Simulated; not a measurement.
# Lu2Cu10, r2SCAN: a self-consistent calculation at fixed positions

Program: an electronic-structure code (development build), plane waves with its own PAW datasets. The cell is strained, with displaced atoms. It was generated, and needn't be a real material.

## Input

Lengths are in Å, energies in eV and positions fractional. Keys for the starting density, mixing and convergence are left out.

```yaml
crystal:
  lattice:
    - [-3.668282, 7.10319, 3.556725]
    - [3.630671, 0.021325, 3.476464]
    - [3.617407, 3.508863, 0.034589]
  atoms:
    - { symbol: Lu, position: [0.994203, 0.996341, 0.02044] }
    - { symbol: Lu, position: [0.497963, 0.501701, 0.013424] }
    - { symbol: Cu, position: [0.312602, 0.911352, 0.642167] }
    - { symbol: Cu, position: [0.812459, 0.442135, 0.618837] }
    - { symbol: Cu, position: [0.058444, 0.691961, 0.625324] }
    - { symbol: Cu, position: [0.563985, 0.175998, 0.614834] }
    - { symbol: Cu, position: [0.3175, 0.903041, 0.130434] }
    - { symbol: Cu, position: [0.820009, 0.444349, 0.110018] }
    - { symbol: Cu, position: [0.303481, 0.443882, 0.619903] }
    - { symbol: Cu, position: [0.806564, 0.952733, 0.626139] }
    - { symbol: Cu, position: [0.117681, 0.345456, 0.272542] }
    - { symbol: Cu, position: [0.620487, 0.863109, 0.262729] }
kpoints:
  mp_grid: { grid: [2, 4, 5], shift: [0.5, 0.0, 0.0] }
magnetization:
  spin_polarized: false
scf:
  occupations: { method: fermi_dirac }
  lower_state_search: "off"
hamiltonian:
  pseudopotentials: { kind: paw }
  xc: r2scan
basis:
  ecutwfc: 500
```

## Result

- Free energy: -95801.3489 eV per cell, -7983.4457 eV per atom (its zero depends on the PAW datasets)
- Energy extrapolated to zero smearing: -95801.2255 eV per cell
- Valence electrons: 240
- k-points at the start of the run: 20
- Spin: not polarised

Electrons near each atom are the smooth valence density's integral over a sphere (radii in Å: Lu 1.40, Cu 1.40). The spheres may overlap, only waves up to 11 Å⁻¹ are summed, and the values aren't ionic charges.

| Atom | Electrons |
|---|---|
| Lu 1 | 22.83 |
| Lu 2 | 22.82 |
| Cu 3 | 18.70 |
| Cu 4 | 18.73 |
| Cu 5 | 18.76 |
| Cu 6 | 18.72 |
| Cu 7 | 18.74 |
| Cu 8 | 18.78 |
| Cu 9 | 18.72 |
| Cu 10 | 18.74 |
| Cu 11 | 18.28 |
| Cu 12 | 18.24 |

Long-wave Fourier components of the smooth valence density, as the integral over the cell of the density times exp(-iG·r), in electrons:

| h k l | d, Å | Re | Im |
|---|---|---|---|
| 1 0 0 | 8.272 | 1.02 | 1.15 |
| 0 1 1 | 4.348 | -2.19 | 2.92 |
| 1 0 1 | 4.222 | -0.30 | 0.67 |
| 0 1 0 | 4.194 | -0.12 | 6.01 |
| 2 0 0 | 4.136 | -3.75 | 15.5 |
| 1 1 1 | 4.108 | -5.83 | -18.7 |
| 1 -1 0 | 4.072 | -10.4 | -5.09 |
| 0 0 1 | 4.053 | -9.70 | 9.91 |
| 1 -1 -1 | 3.633 | 6.86 | 4.59 |
| 2 0 1 | 3.524 | 8.36 | -0.80 |
| 1 1 0 | 3.479 | 9.76 | -3.55 |
| 2 -1 0 | 3.280 | 7.70 | -1.42 |
| 2 1 1 | 3.247 | -5.06 | 1.20 |
| 1 0 -1 | 3.246 | -0.24 | 0.41 |

This state isn't known to be the ground state.
